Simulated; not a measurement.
# Cd2Te2N4H8, r2SCAN: a self-consistent calculation at fixed positions

Program: an electronic-structure code (development build), plane waves with its own PAW datasets. The cell is a known structure type with other elements put in, then strained and with its atoms displaced. It was generated, and needn't be a real material.

## Input

Lengths are in Å, energies in eV and positions fractional. Keys for the starting density, mixing and convergence are left out.

```yaml
crystal:
  lattice:
    - [4.45873, 0.005761, -0.04987]
    - [0.009423, 7.319234, 0.000377]
    - [-1.282098, -0.001152, 7.635003]
  atoms:
    - { symbol: Cd, position: [0.774491, 0.961292, 0.56581] }
    - { symbol: Cd, position: [0.21813, 0.462506, 0.453644] }
    - { symbol: Te, position: [0.816458, 0.335658, 0.654686] }
    - { symbol: Te, position: [0.21447, 0.827036, 0.371189] }
    - { symbol: "N", position: [0.841699, 0.844037, 0.810808] }
    - { symbol: "N", position: [0.166739, 0.328941, 0.197398] }
    - { symbol: H, position: [0.805233, 0.686906, 0.810465] }
    - { symbol: H, position: [0.141901, 0.195194, 0.211886] }
    - { symbol: H, position: [0.066251, 0.863189, 0.882825] }
    - { symbol: H, position: [0.920876, 0.369182, 0.130758] }
    - { symbol: "N", position: [0.597151, 0.873595, 0.920347] }
    - { symbol: "N", position: [0.398105, 0.387498, 0.071398] }
    - { symbol: H, position: [0.623599, 0.026919, 0.912842] }
    - { symbol: H, position: [0.405227, 0.549184, 0.065682] }
    - { symbol: H, position: [0.725147, 0.88543, 0.067225] }
    - { symbol: H, position: [0.250814, 0.393979, 0.934012] }
kpoints:
  mp_grid: { grid: [4, 3, 3], shift: [0.0, 0.5, 0.0] }
magnetization:
  spin_polarized: false
scf:
  occupations: { method: cold, width: 0.2848 }
  lower_state_search: "off"
hamiltonian:
  pseudopotentials: { kind: paw }
  xc: r2scan
basis:
  ecutwfc: 500
```

## Result

- Free energy: -32192.8665 eV per cell, -2012.0542 eV per atom (its zero depends on the PAW datasets)
- Energy extrapolated to zero smearing: -32192.8665 eV per cell
- Valence electrons: 100
- k-points at the start of the run: 19
- Spin: not polarised

Electrons near each atom are the smooth valence density's integral over a sphere (radii in Å: Cd 1.40, Te 1.40, N 1.02, H 0.66). The spheres may overlap, only waves up to 11 Å⁻¹ are summed, and the values aren't ionic charges.

| Atom | Electrons |
|---|---|
| Cd 1 | 18.85 |
| Cd 2 | 18.79 |
| Te 3 | 14.17 |
| Te 4 | 14.18 |
| N 5 | 5.31 |
| N 6 | 5.22 |
| H 7 | 0.74 |
| H 8 | 1.00 |
| H 9 | 0.87 |
| H 10 | 0.73 |
| N 11 | 5.12 |
| N 12 | 4.97 |
| H 13 | 0.80 |
| H 14 | 0.72 |
| H 15 | 0.72 |
| H 16 | 0.77 |

Long-wave Fourier components of the smooth valence density, as its integral over the cell times exp(-iG·r), in electrons:

| h k l | d, Å | Re | Im |
|---|---|---|---|
| 0 0 1 | 7.620 | -36.5 | 3.76 |
| 0 1 0 | 7.319 | -0.70 | 0.73 |
| 0 1 1 | 5.279 | 3.83 | 7.94 |
| 0 1 -1 | 5.278 | -3.53 | -10.2 |
| 1 0 0 | 4.389 | 11.7 | -0.61 |
| 1 0 -1 | 4.132 | 23.0 | 0.67 |
| 0 0 2 | 3.810 | 17.8 | -1.32 |
| 1 1 0 | 3.768 | -0.03 | 24.2 |
| 1 -1 0 | 3.760 | -2.90 | 28.9 |
| 0 2 0 | 3.660 | 12.4 | 48.2 |
| 1 1 -1 | 3.602 | -8.79 | -13.4 |
| 1 -1 -1 | 3.595 | 14.4 | -14.9 |
| 1 0 1 | 3.542 | -47.3 | 4.05 |
| 0 1 2 | 3.380 | -22.9 | 2.16 |

This state isn't known to be the ground state.
